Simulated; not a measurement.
# O4ClBi2DyPd2AsSi2, r2SCAN: a self-consistent calculation at fixed positions

Program: an electronic-structure code (development build), plane waves with its own PAW datasets. The cell is a stack of two films. It was generated, and needn't be a real material.

## Input

Lengths are in Å, energies in eV and positions fractional. Keys for the starting density, mixing and convergence are left out.

```yaml
crystal:
  lattice:
    - [3.906004, -0.086453, 0.000365]
    - [-0.086453, 3.890251, -0.019304]
    - [0.0013, -0.068692, 14.037506]
  atoms:
    - { symbol: O, position: [0.817164, 0.11752, 0.269378] }
    - { symbol: O, position: [0.323769, 0.631102, 0.262005] }
    - { symbol: O, position: [0.807271, 0.154357, 0.448908] }
    - { symbol: O, position: [0.327998, 0.65196, 0.461242] }
    - { symbol: Cl, position: [0.342395, 0.156308, 0.071394] }
    - { symbol: Bi, position: [0.821992, 0.651465, 0.193586] }
    - { symbol: Bi, position: [0.861547, 0.661699, 0.526927] }
    - { symbol: Dy, position: [0.344882, 0.151473, 0.361896] }
    - { symbol: Pd, position: [0.322477, 0.619993, 0.652182] }
    - { symbol: Pd, position: [0.801087, 0.067597, 0.647311] }
    - { symbol: As, position: [0.781886, 0.598501, 0.836788] }
    - { symbol: Si, position: [0.299553, 0.068704, 0.915828] }
    - { symbol: Si, position: [0.315389, 0.079447, 0.732176] }
kpoints:
  mp_grid: { grid: [5, 5, 2], shift: [0.0, 0.5, 0.0] }
magnetization:
  spin_polarized: false
scf:
  occupations: { method: fermi_dirac }
  lower_state_search: standard
hamiltonian:
  pseudopotentials: { kind: paw }
  xc: r2scan
basis:
  ecutwfc: 500
```

## Result

- Free energy: -58908.2027 eV per cell, -4531.4002 eV per atom (its zero depends on the PAW datasets)
- Energy extrapolated to zero smearing: -58908.0156 eV per cell
- Valence electrons: 140
- k-points at the start of the run: 26
- Spin: not polarised

Electrons near each atom are the smooth valence density's integral over a sphere (radii in Å: O 0.95, Cl 1.28, Bi 1.40, Dy 1.40, Pd 1.40, As 1.40, Si 1.40). The spheres may overlap, only waves up to 11 Å⁻¹ are summed, and the values aren't ionic charges.

| Atom | Electrons |
|---|---|
| O 1 | 5.77 |
| O 2 | 5.76 |
| O 3 | 5.76 |
| O 4 | 5.79 |
| Cl 5 | 6.29 |
| Bi 6 | 12.82 |
| Bi 7 | 13.28 |
| Dy 8 | 17.95 |
| Pd 9 | 17.91 |
| Pd 10 | 17.96 |
| As 11 | 13.72 |
| Si 12 | 3.04 |
| Si 13 | 4.18 |

Long-wave Fourier components of the smooth valence density, as its integral over the cell times exp(-iG·r), in electrons:

| h k l | d, Å | Re | Im |
|---|---|---|---|
| 0 0 1 | 14.037 | -38.5 | 2.66 |
| 0 0 2 | 7.019 | -16.3 | -8.63 |
| 0 0 3 | 4.679 | 8.16 | 9.90 |
| 1 0 0 | 3.903 | -1.70 | 9.24 |
| 0 1 0 | 3.887 | -3.13 | 9.59 |
| 1 0 -1 | 3.761 | 11.6 | -0.52 |
| 1 0 1 | 3.760 | -10.3 | 7.84 |
| 0 1 -1 | 3.756 | 6.67 | 7.47 |
| 0 1 1 | 3.737 | -18.1 | -7.45 |
| 0 0 4 | 3.509 | -19.5 | 7.64 |
| 0 1 -2 | 3.415 | -12.1 | -4.98 |
| 1 0 -2 | 3.411 | -5.24 | 3.43 |
| 1 0 2 | 3.411 | 9.28 | -10.8 |
| 0 1 2 | 3.386 | 16.7 | -0.31 |

This state isn't known to be the ground state.
